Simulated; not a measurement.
# Ag4Rb4O4, r2SCAN: a self-consistent calculation at fixed positions

Program: an electronic-structure code (development build), plane waves with its own PAW datasets. The cell is a known structure type with other elements put in, at an estimated volume. It was generated, and needn't be a real material.

## Input

Lengths are in Å, energies in eV and positions fractional. Keys for the starting density, mixing and convergence are left out.

```yaml
crystal:
  lattice:
    - [0.0, 0.0, 6.081657]
    - [5.051619, -5.051619, 3.040828]
    - [5.051619, 5.051619, -3.040828]
  atoms:
    - { symbol: Ag, position: [0.397, 0.206, 0.5] }
    - { symbol: Ag, position: [0.397, 0.5, 0.794] }
    - { symbol: Ag, position: [0.103, 0.794, 0.5] }
    - { symbol: Ag, position: [0.103, 0.5, 0.206] }
    - { symbol: Rb, position: [0.749, 0.188, 0.186] }
    - { symbol: Rb, position: [0.063, 0.186, 0.812] }
    - { symbol: Rb, position: [0.751, 0.812, 0.814] }
    - { symbol: Rb, position: [0.437, 0.814, 0.188] }
    - { symbol: O, position: [0.248, 0.193, 0.189] }
    - { symbol: O, position: [0.559, 0.189, 0.807] }
    - { symbol: O, position: [0.252, 0.807, 0.811] }
    - { symbol: O, position: [0.941, 0.811, 0.193] }
kpoints:
  mp_grid: { grid: [4, 3, 3], shift: [0.5, 0.5, 0.5] }
magnetization:
  spin_polarized: false
scf:
  occupations: { method: fermi_dirac }
  lower_state_search: "off"
hamiltonian:
  pseudopotentials: { kind: paw }
  xc: r2scan
basis:
  ecutwfc: 500
```

## Result

- Free energy: -45800.9057 eV per cell, -3816.7421 eV per atom (its zero depends on the PAW datasets)
- Energy extrapolated to zero smearing: -45800.9057 eV per cell
- Valence electrons: 136
- k-points at the start of the run: 18
- Spin: not polarised

Electrons near each atom are the smooth valence density's integral over a sphere (radii in Å: Ag 1.40, Rb 1.40, O 0.95). The spheres may overlap, only waves up to 11 Å⁻¹ are summed, and the values aren't ionic charges.

| Atom | Electrons |
|---|---|
| Ag 1 | 17.99 |
| Ag 2 | 17.99 |
| Ag 3 | 17.99 |
| Ag 4 | 17.99 |
| Rb 5 | 7.49 |
| Rb 6 | 7.49 |
| Rb 7 | 7.49 |
| Rb 8 | 7.49 |
| O 9 | 5.53 |
| O 10 | 5.53 |
| O 11 | 5.53 |
| O 12 | 5.53 |

Long-wave Fourier components of the smooth valence density, as the integral over the cell of the density times exp(-iG·r), in electrons:

| h k l | d, Å | Re | Im |
|---|---|---|---|
| 0 0 1 | 7.144 | -5.10 | 0.00 |
| 0 1 0 | 7.144 | -5.10 | 0.00 |
| 1 0 0 | 5.210 | 0.00 | -38.7 |
| 1 0 -1 | 5.210 | 0.00 | 38.7 |
| 1 1 0 | 5.210 | 0.00 | 38.7 |
| 1 1 -1 | 5.210 | 0.00 | -38.7 |
| 0 1 1 | 5.052 | -10.9 | 0.00 |
| 0 1 -1 | 5.052 | -10.9 | 0.00 |
| 1 0 1 | 3.627 | 0.00 | -9.32 |
| 1 0 -2 | 3.627 | 0.00 | 9.01 |
| 1 1 1 | 3.627 | 0.00 | 9.01 |
| 1 1 -2 | 3.627 | 0.00 | -9.32 |
| 1 2 0 | 3.627 | 0.00 | 9.32 |
| 1 2 -1 | 3.627 | 0.00 | -9.01 |

This state isn't known to be the ground state.
